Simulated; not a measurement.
# Cu4AuSe, r2SCAN: a self-consistent calculation at fixed positions

Program: an electronic-structure code (development build), plane waves with its own PAW datasets. The system is an isolated atom, molecule or cluster in a periodic box.

## Input

Lengths are in Å, energies in eV and positions fractional. Keys for the starting density, mixing and convergence are left out.

```yaml
crystal:
  lattice:
    - [13.728165, 0.0, 0.0]
    - [0.0, 14.274764, 0.0]
    - [0.0, 0.0, 13.253614]
  atoms:
    - { symbol: Cu, position: [0.363602064, 0.516630589, 0.496319217] }
    - { symbol: Cu, position: [0.470200097, 0.650320709, 0.623378999] }
    - { symbol: Cu, position: [0.636397936, 0.535871297, 0.571439298] }
    - { symbol: Au, position: [0.492379521, 0.349679291, 0.609012312] }
    - { symbol: Se, position: [0.498628191, 0.512359352, 0.53348894] }
    - { symbol: Cu, position: [0.537570081, 0.547034907, 0.376621001] }
kpoints:
  mp_grid: { grid: [1, 1, 1], shift: [0.0, 0.0, 0.0] }
magnetization:
  spin_polarized: false
scf:
  occupations: { method: fermi_dirac }
  lower_state_search: "off"
hamiltonian:
  pseudopotentials: { kind: paw }
  xc: r2scan
basis:
  ecutwfc: 500
```

## Result

- Free energy: -45153.3096 eV per cell, -7525.5516 eV per atom (its zero depends on the PAW datasets)
- Energy extrapolated to zero smearing: -45153.2124 eV per cell
- Valence electrons: 111
- k-points at the start of the run: 1
- Spin: not polarised

Electrons near each atom are the smooth valence density's integral over a sphere (radii in Å: Cu 1.40, Au 1.40, Se 1.40). The spheres may overlap, only waves up to 11 Å⁻¹ are summed, and the values aren't ionic charges.

| Atom | Electrons |
|---|---|
| Cu 1 | 18.77 |
| Cu 2 | 18.14 |
| Cu 3 | 18.61 |
| Au 4 | 17.74 |
| Se 5 | 16.22 |
| Cu 6 | 18.26 |

Long-wave Fourier components of the smooth valence density, as its integral over the cell times exp(-iG·r), in electrons:

| h k l | d, Å | Re | Im |
|---|---|---|---|
| 0 1 0 | 14.275 | -92.2 | 12.7 |
| 1 0 0 | 13.728 | -95.2 | -0.14 |
| 0 0 1 | 13.254 | -91.8 | 22.7 |
| 1 1 0 | 9.895 | 76.5 | -11.4 |
| 1 -1 0 | 9.895 | 78.3 | 9.03 |
| 0 1 1 | 9.713 | 78.6 | -22.4 |
| 0 1 -1 | 9.713 | 77.2 | 2.73 |
| 1 0 1 | 9.535 | 77.2 | -18.2 |
| 1 0 -1 | 9.535 | 78.0 | 21.3 |
| 1 1 1 | 7.929 | -63.3 | 18.0 |
| 1 1 -1 | 7.929 | -63.9 | -3.93 |
| 1 -1 1 | 7.929 | -62.4 | 0.81 |
| 1 -1 -1 | 7.929 | -68.0 | -17.3 |
| 0 2 0 | 7.137 | 52.0 | -24.3 |

This state isn't known to be the ground state.
